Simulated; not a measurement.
# Ba3As4Li4, r2SCAN: a self-consistent calculation at fixed positions

Program: an electronic-structure code (development build), plane waves with its own PAW datasets. The cell is a crystal's, with a point defect. It was generated, and needn't be a real material.

## Input

Lengths are in Å, energies in eV and positions fractional. Keys for the starting density, mixing and convergence are left out.

```yaml
crystal:
  lattice:
    - [0.082999, 7.167305, -0.005053]
    - [4.571117, 0.054419, -0.145363]
    - [2.56879, 3.616372, -7.881396]
  atoms:
    - { symbol: Ba, position: [0.000426, 0.983863, 0.002059] }
    - { symbol: Ba, position: [0.638225, 0.131646, 0.732144] }
    - { symbol: Ba, position: [0.365545, 0.863836, 0.257212] }
    - { symbol: As, position: [0.679319, 0.499806, 0.997847] }
    - { symbol: As, position: [0.32667, 0.519222, 0.004805] }
    - { symbol: Li, position: [0.209241, 0.21307, 0.575537] }
    - { symbol: As, position: [0.791187, 0.798687, 0.424792] }
    - { symbol: As, position: [0.620756, 0.322368, 0.362225] }
    - { symbol: Li, position: [0.027138, 0.321244, 0.358934] }
    - { symbol: Li, position: [0.382914, 0.681342, 0.641535] }
    - { symbol: Li, position: [0.982708, 0.679513, 0.643749] }
kpoints:
  mp_grid: { grid: [3, 4, 3], shift: [0.0, 0.5, 0.0] }
magnetization:
  spin_polarized: false
scf:
  occupations: { method: fermi_dirac }
  lower_state_search: "off"
hamiltonian:
  pseudopotentials: { kind: paw }
  xc: r2scan
basis:
  ecutwfc: 500
```

## Result

- Free energy: -38178.6683 eV per cell, -3470.7880 eV per atom (its zero depends on the PAW datasets)
- Energy extrapolated to zero smearing: -38178.6085 eV per cell
- Valence electrons: 102
- k-points at the start of the run: 18
- Spin: not polarised

Electrons near each atom are the smooth valence density's integral over a sphere (radii in Å: Ba 1.40, As 1.40, Li 1.40). The spheres may overlap, only waves up to 11 Å⁻¹ are summed, and the values aren't ionic charges.

| Atom | Electrons |
|---|---|
| Ba 1 | 7.40 |
| Ba 2 | 7.46 |
| Ba 3 | 7.45 |
| As 4 | 14.13 |
| As 5 | 14.16 |
| Li 6 | 2.73 |
| As 7 | 14.05 |
| As 8 | 13.98 |
| Li 9 | 2.70 |
| Li 10 | 2.63 |
| Li 11 | 2.70 |

Long-wave Fourier components of the smooth valence density, as the integral over the cell of the density times exp(-iG·r), in electrons:

| h k l | d, Å | Re | Im |
|---|---|---|---|
| 0 0 1 | 7.795 | 5.93 | -14.1 |
| 1 0 1 | 6.512 | -0.14 | -9.56 |
| 1 0 0 | 6.510 | -17.1 | 18.5 |
| 0 1 1 | 4.456 | -16.0 | 1.86 |
| 0 1 0 | 4.308 | -15.2 | 2.70 |
| 1 0 2 | 4.207 | -15.2 | 0.18 |
| 1 0 -1 | 4.206 | -8.68 | -17.4 |
| 0 0 2 | 3.897 | 23.5 | 15.9 |
| 1 1 1 | 3.891 | 14.9 | -10.9 |
| 1 -1 0 | 3.809 | 12.4 | -8.24 |
| 2 0 1 | 3.583 | -0.34 | 6.13 |
| 1 1 2 | 3.558 | 1.64 | 3.75 |
| 0 1 2 | 3.541 | -15.9 | 5.96 |
| 1 -1 -1 | 3.495 | 11.3 | 7.32 |

This state isn't known to be the ground state.
